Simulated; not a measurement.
# ZnTl2, HSE06: a self-consistent calculation at fixed positions

Program: an electronic-structure code (development build), plane waves with its own PAW datasets. The cell is a known structure type with other elements put in, at an estimated volume. It was generated, and needn't be a real material.

## Input

Lengths are in Å, energies in eV and positions fractional. Keys for the starting density, mixing and convergence are left out.

```yaml
crystal:
  lattice:
    - [3.862652, 0.0, 0.0]
    - [-1.931326, 3.345155, 0.0]
    - [0.0, -2.2301, 6.151993]
  atoms:
    - { symbol: Zn, position: [0.0, 0.0, 0.0] }
    - { symbol: Tl, position: [0.25, 0.5, 0.75] }
    - { symbol: Tl, position: [0.75, 0.5, 0.25] }
kpoints:
  mp_grid: { grid: [3, 4, 2], shift: [0, 0, 0] }
magnetization:
  spin_polarized: false
scf:
  occupations: { method: fermi_dirac }
hamiltonian:
  pseudopotentials: { kind: paw }
  xc: hse06
basis:
  ecutwfc: 420
```

## Result

The hybrid ran on the mesh above. Its free energy and density were then corrected to a 6×6×3 mesh, by adding the change that a PBE run showed between the two meshes.

- Free energy: -26213.3121 eV per cell, -8737.7707 eV per atom (its zero depends on the PAW datasets)
- Valence electrons: 38
- k-points at the start of the run: 14
- Spin: not polarised

Electrons near each atom are the smooth valence density's integral over a sphere (radii in Å: Zn 1.40, Tl 1.40). The spheres may overlap, only waves up to 11 Å⁻¹ are summed, and the values aren't ionic charges.

| Atom | Electrons |
|---|---|
| Zn 1 | 11.34 |
| Tl 2 | 11.32 |
| Tl 3 | 11.32 |

Long-wave Fourier components of the smooth valence density, as its integral over the cell times exp(-iG·r), in electrons:

| h k l | d, Å | Re | Im |
|---|---|---|---|
| 0 0 1 | 6.152 | 10.8 | 0.00 |
| 0 1 -1 | 3.292 | 8.84 | 0.00 |
| 1 0 0 | 3.292 | 8.85 | 0.00 |
| 1 -1 0 | 3.292 | 8.84 | 0.00 |
| 0 1 0 | 3.145 | -5.81 | 0.00 |
| 1 0 -1 | 3.145 | -5.84 | 0.00 |
| 1 -1 1 | 3.145 | -5.83 | 0.00 |
| 0 0 2 | 3.076 | -5.64 | 0.00 |
| 0 1 -2 | 2.708 | 20.2 | 0.00 |
| 1 0 1 | 2.708 | 20.2 | 0.00 |
| 1 -1 -1 | 2.708 | 20.2 | 0.00 |
| 0 1 1 | 2.479 | 7.48 | 0.00 |
| 1 0 -2 | 2.479 | 7.48 | 0.00 |
| 1 -1 2 | 2.479 | 7.48 | 0.00 |

This state isn't known to be the ground state.
